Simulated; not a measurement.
# Sb3Pt9Li3, RPBE: a self-consistent calculation at fixed positions

Program: an electronic-structure code (development build), plane waves with its own PAW datasets. The cell is a known structure type with other elements put in, at an estimated volume. It was generated, and needn't be a real material.

## Input

Lengths are in Å, energies in eV and positions fractional. Keys for the starting density, mixing and convergence are left out.

```yaml
crystal:
  lattice:
    - [5.054172, 8.754083, 0.0]
    - [-5.054172, 8.754083, 0.0]
    - [0.0, 0.0, 3.029439]
  atoms:
    - { symbol: Sb, position: [0.0, 0.0, 0.5] }
    - { symbol: Sb, position: [0.3333, 0.3334, 0.0] }
    - { symbol: Sb, position: [0.6667, 0.6666, 0.0] }
    - { symbol: Pt, position: [0.5169, 0.3212, 0.5] }
    - { symbol: Pt, position: [0.3212, 0.1619, 0.5] }
    - { symbol: Pt, position: [0.1619, 0.5169, 0.5] }
    - { symbol: Pt, position: [0.8381, 0.6788, 0.5] }
    - { symbol: Pt, position: [0.4831, 0.8381, 0.5] }
    - { symbol: Pt, position: [0.6788, 0.4831, 0.5] }
    - { symbol: Li, position: [0.3314, 0.6686, 0.0] }
    - { symbol: Li, position: [0.6686, 0.0, 0.0] }
    - { symbol: Li, position: [0.0, 0.3314, 0.0] }
    - { symbol: Pt, position: [0.8221, 0.1779, 0.0] }
    - { symbol: Pt, position: [0.1779, 0.0, 0.0] }
    - { symbol: Pt, position: [0.0, 0.8221, 0.0] }
kpoints:
  mp_grid: { grid: [2, 2, 6], shift: [0.0, 0.0, 0.0] }
magnetization:
  spin_polarized: false
scf:
  occupations: { method: fermi_dirac }
  lower_state_search: "off"
hamiltonian:
  pseudopotentials: { kind: paw }
  xc: rpbe
basis:
  ecutwfc: 420
```

## Result

- Free energy: -132921.2131 eV per cell, -8861.4142 eV per atom (its zero depends on the PAW datasets)
- Energy extrapolated to zero smearing: -132921.0946 eV per cell
- Valence electrons: 216
- k-points at the start of the run: 12
- Spin: not polarised

Electrons near each atom are the smooth valence density's integral over a sphere (radii in Å: Sb 1.40, Pt 1.40, Li 1.40). The spheres may overlap, only waves up to 11 Å⁻¹ are summed, and the values aren't ionic charges.

| Atom | Electrons |
|---|---|
| Sb 1 | 14.47 |
| Sb 2 | 14.47 |
| Sb 3 | 14.47 |
| Pt 4 | 17.25 |
| Pt 5 | 17.25 |
| Pt 6 | 17.26 |
| Pt 7 | 17.25 |
| Pt 8 | 17.25 |
| Pt 9 | 17.26 |
| Li 10 | 2.44 |
| Li 11 | 2.44 |
| Li 12 | 2.44 |
| Pt 13 | 17.25 |
| Pt 14 | 17.25 |
| Pt 15 | 17.25 |

Long-wave Fourier components of the smooth valence density, as its integral over the cell times exp(-iG·r), in electrons:

| h k l | d, Å | Re | Im |
|---|---|---|---|
| 1 1 0 | 8.754 | 1.31 | 0.00 |
| 1 0 0 | 8.754 | 1.31 | 0.00 |
| 0 1 0 | 8.754 | 1.29 | 0.00 |
| 2 1 0 | 5.054 | 44.4 | 38.6 |
| 1 2 0 | 5.054 | 44.4 | -38.6 |
| 1 -1 0 | 5.054 | 44.4 | -38.6 |
| 2 2 0 | 4.377 | -6.08 | 0.00 |
| 2 0 0 | 4.377 | -6.08 | 0.00 |
| 0 2 0 | 4.377 | -6.05 | 0.00 |
| 3 2 0 | 3.309 | 4.29 | 1.09 |
| 3 1 0 | 3.309 | 4.29 | 1.09 |
| 2 3 0 | 3.309 | 4.30 | -1.09 |
| 2 -1 0 | 3.309 | 4.30 | -1.09 |
| 1 3 0 | 3.309 | 4.26 | -1.09 |

This state isn't known to be the ground state.
